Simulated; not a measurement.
# Sr4Te4In4, a composed functional: a self-consistent calculation at fixed positions

Program: an electronic-structure code (development build), plane waves with its own PAW datasets. The cell is a known structure type with other elements put in, at an estimated volume. It was generated, and needn't be a real material.

## Input

Lengths are in Å, energies in eV and positions fractional. Keys for the starting density, mixing and convergence are left out.

```yaml
crystal:
  lattice:
    - [7.774574, 0.0, 0.0]
    - [0.0, 7.44245, 0.0]
    - [-3.67802, 0.0, 7.209184]
  atoms:
    - { symbol: Sr, position: [0.34, 0.3867, 0.6053] }
    - { symbol: Sr, position: [0.66, 0.8867, 0.8947] }
    - { symbol: Sr, position: [0.66, 0.6133, 0.3947] }
    - { symbol: Sr, position: [0.34, 0.1133, 0.1053] }
    - { symbol: Te, position: [0.8127, 0.3585, 0.0662] }
    - { symbol: Te, position: [0.1873, 0.8585, 0.4338] }
    - { symbol: Te, position: [0.1873, 0.6415, 0.9338] }
    - { symbol: Te, position: [0.8127, 0.1415, 0.5662] }
    - { symbol: In, position: [0.0378, 0.1956, 0.3896] }
    - { symbol: In, position: [0.9622, 0.6956, 0.1104] }
    - { symbol: In, position: [0.9622, 0.8044, 0.6104] }
    - { symbol: In, position: [0.0378, 0.3044, 0.8896] }
kpoints:
  mp_grid: { grid: [3, 3, 3], shift: [0.5, 0.0, 0.0] }
magnetization:
  spin_polarized: false
scf:
  occupations: { method: fermi_dirac }
  lower_state_search: "off"
hamiltonian:
  pseudopotentials: { kind: paw }
  xc: { exchange: { rpbe: 0.68, b88: 0.32 }, correlation: pbe }
basis:
  ecutwfc: 420
```

## Result

- Free energy: -64618.7234 eV per cell, -5384.8936 eV per atom (its zero depends on the PAW datasets)
- Energy extrapolated to zero smearing: -64618.5931 eV per cell
- Valence electrons: 156
- k-points at the start of the run: 10
- Spin: not polarised

Electrons near each atom are the smooth valence density's integral over a sphere (radii in Å: Sr 1.40, Te 1.40, In 1.40). The spheres may overlap, only waves up to 11 Å⁻¹ are summed, and the values aren't ionic charges.

| Atom | Electrons |
|---|---|
| Sr 1 | 8.09 |
| Sr 2 | 8.09 |
| Sr 3 | 8.09 |
| Sr 4 | 8.09 |
| Te 5 | 14.24 |
| Te 6 | 14.24 |
| Te 7 | 14.24 |
| Te 8 | 14.24 |
| In 9 | 11.77 |
| In 10 | 11.77 |
| In 11 | 11.77 |
| In 12 | 11.77 |

Long-wave Fourier components of the smooth valence density, as its integral over the cell times exp(-iG·r), in electrons:

| h k l | d, Å | Re | Im |
|---|---|---|---|
| 1 0 0 | 6.925 | 49.0 | 0.00 |
| 0 1 1 | 5.178 | -23.8 | 0.00 |
| 0 1 -1 | 5.178 | -23.8 | 0.00 |
| 1 1 0 | 5.070 | 11.9 | 0.00 |
| 1 -1 0 | 5.070 | -11.9 | 0.00 |
| 1 1 -1 | 5.004 | -5.55 | 0.00 |
| 1 -1 -1 | 5.004 | -5.55 | 0.00 |
| 1 0 -2 | 4.035 | -5.05 | 0.00 |
| 0 2 0 | 3.721 | -33.8 | 0.00 |
| 1 1 1 | 3.619 | -46.0 | 0.00 |
| 1 -1 1 | 3.619 | -46.0 | 0.00 |
| 0 0 2 | 3.605 | 41.4 | 0.00 |
| 1 1 -2 | 3.548 | -12.7 | 0.00 |
| 1 -1 -2 | 3.548 | 12.7 | 0.00 |

This state isn't known to be the ground state.
